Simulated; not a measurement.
# PbCa3Se, a composed functional: a self-consistent calculation at fixed positions

Program: an electronic-structure code (development build), plane waves with its own PAW datasets. The cell is a known structure type with other elements put in, then strained and with its atoms displaced. It was generated, and needn't be a real material.

## Input

Lengths are in Å, energies in eV and positions fractional. Keys for the starting density, mixing and convergence are left out.

```yaml
crystal:
  lattice:
    - [5.228045, 0.026617, 0.03051]
    - [0.026617, 5.249166, 0.036636]
    - [0.03051, 0.036636, 5.071105]
  atoms:
    - { symbol: Pb, position: [0.48152, 0.524755, 0.516293] }
    - { symbol: Ca, position: [0.481692, 0.020634, 0.983434] }
    - { symbol: Ca, position: [0.981875, 0.469829, 0.942372] }
    - { symbol: Ca, position: [0.011164, 0.002731, 0.48732] }
    - { symbol: Se, position: [0.984225, 0.999428, 0.986258] }
kpoints:
  mp_grid: { grid: [2, 2, 2], shift: [0, 0, 0] }
magnetization:
  spin_polarized: false
scf:
  occupations: { method: fermi_dirac, width: 0.0513 }
hamiltonian:
  pseudopotentials: { kind: paw }
  xc:
    exchange: pbe
    correlation: pbe
    exx: { coeff: 0.203, omega: 0.283 }
basis:
  ecutwfc: 420
```

## Result

The hybrid ran on the mesh above. Its free energy and density were then corrected to a 4×4×4 mesh, by adding the change that a PBE run showed between the two meshes.

- Free energy: -22836.0004 eV per cell, -4567.2001 eV per atom (its zero depends on the PAW datasets)
- Valence electrons: 60
- k-points at the start of the run: 8
- Spin: not polarised

Electrons near each atom are the smooth valence density's integral over a sphere (radii in Å: Pb 1.40, Ca 1.40, Se 1.40). The spheres may overlap, only waves up to 11 Å⁻¹ are summed, and the values aren't ionic charges.

| Atom | Electrons |
|---|---|
| Pb 1 | 12.08 |
| Ca 2 | 8.54 |
| Ca 3 | 8.56 |
| Ca 4 | 8.61 |
| Se 5 | 15.55 |

Long-wave Fourier components of the smooth valence density, as its integral over the cell times exp(-iG·r), in electrons:

| h k l | d, Å | Re | Im |
|---|---|---|---|
| 0 1 0 | 5.249 | 10.7 | -0.85 |
| 1 0 0 | 5.228 | 10.5 | -0.50 |
| 0 0 1 | 5.071 | 9.90 | 5.28 |
| 1 1 0 | 3.723 | 15.3 | -1.54 |
| 1 -1 0 | 3.685 | 14.8 | 2.22 |
| 0 1 1 | 3.673 | 15.6 | -5.19 |
| 1 0 1 | 3.661 | 14.1 | 3.88 |
| 0 1 -1 | 3.621 | 14.7 | -1.28 |
| 1 0 -1 | 3.619 | 14.4 | 1.41 |
| 1 1 1 | 3.027 | -12.2 | -0.81 |
| 1 -1 -1 | 2.983 | -12.0 | -0.27 |
| 1 -1 1 | 2.979 | -12.6 | -2.85 |
| 1 1 -1 | 2.975 | -12.9 | 1.59 |
| 0 2 0 | 2.624 | 30.4 | -1.54 |

This state isn't known to be the ground state.
